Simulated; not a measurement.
# Se4S2Sn2, r2SCAN50: a self-consistent calculation at fixed positions

Program: an electronic-structure code (development build), plane waves with its own PAW datasets. The cell is a known structure type with other elements put in, at an estimated volume. It was generated, and needn't be a real material.

## Input

Lengths are in Å, energies in eV and positions fractional. Keys for the starting density, mixing and convergence are left out.

```yaml
crystal:
  lattice:
    - [3.454155, 0.0, 0.0]
    - [-1.727077, 2.991387, 0.0]
    - [0.0, 0.0, 18.050141]
  atoms:
    - { symbol: Se, position: [0.0, 0.0, 0.16] }
    - { symbol: Se, position: [0.0, 0.0, 0.66] }
    - { symbol: Se, position: [0.0, 0.0, 0.34] }
    - { symbol: Se, position: [0.0, 0.0, 0.84] }
    - { symbol: S, position: [0.3333, 0.6667, 0.25] }
    - { symbol: S, position: [0.6666, 0.3333, 0.75] }
    - { symbol: Sn, position: [0.0, 0.0, 0.0] }
    - { symbol: Sn, position: [0.0, 0.0, 0.5] }
kpoints:
  mp_grid: { grid: [4, 4, 1], shift: [0, 0, 0] }
magnetization:
  spin_polarized: false
scf:
  occupations: { method: fermi_dirac, width: 0.0139 }
hamiltonian:
  pseudopotentials: { kind: paw }
  xc: r2scan50
basis:
  ecutwfc: 500
```

## Result

The hybrid ran on the mesh above. Its free energy and density were then corrected to a 6×6×1 mesh, by adding the change that an r2SCAN run showed between the two meshes.

- Free energy: -35786.6211 eV per cell, -4473.3276 eV per atom (its zero depends on the PAW datasets)
- Valence electrons: 104
- k-points at the start of the run: 7
- Spin: not polarised

Electrons near each atom are the smooth valence density's integral over a sphere (radii in Å: Se 1.40, S 1.32, Sn 1.40). The spheres may overlap, only waves up to 11 Å⁻¹ are summed, and the values aren't ionic charges.

| Atom | Electrons |
|---|---|
| Se 1 | 14.88 |
| Se 2 | 14.88 |
| Se 3 | 14.88 |
| Se 4 | 14.88 |
| S 5 | 5.14 |
| S 6 | 5.14 |
| Sn 7 | 11.98 |
| Sn 8 | 11.98 |

Long-wave Fourier components of the smooth valence density, as its integral over the cell times exp(-iG·r), in electrons:

| h k l | d, Å | Re | Im |
|---|---|---|---|
| 0 0 2 | 9.025 | -10.8 | 0.00 |
| 0 0 4 | 4.513 | -4.68 | 0.00 |
| 0 0 6 | 3.008 | 53.5 | 0.00 |
| 0 1 0 | 2.991 | 56.8 | 0.00 |
| 1 0 0 | 2.991 | 56.8 | 0.00 |
| 1 -1 0 | 2.991 | 56.8 | 0.00 |
| 0 1 1 | 2.951 | 4.12 | 0.00 |
| 0 1 -1 | 2.951 | -4.12 | 0.00 |
| 1 0 1 | 2.951 | -4.13 | 0.00 |
| 1 0 -1 | 2.951 | 4.13 | 0.00 |
| 1 -1 1 | 2.951 | 4.13 | 0.00 |
| 1 -1 -1 | 2.951 | -4.13 | 0.00 |
| 0 1 2 | 2.840 | -0.18 | 0.00 |
| 0 1 -2 | 2.840 | -0.18 | 0.00 |

This state isn't known to be the ground state.
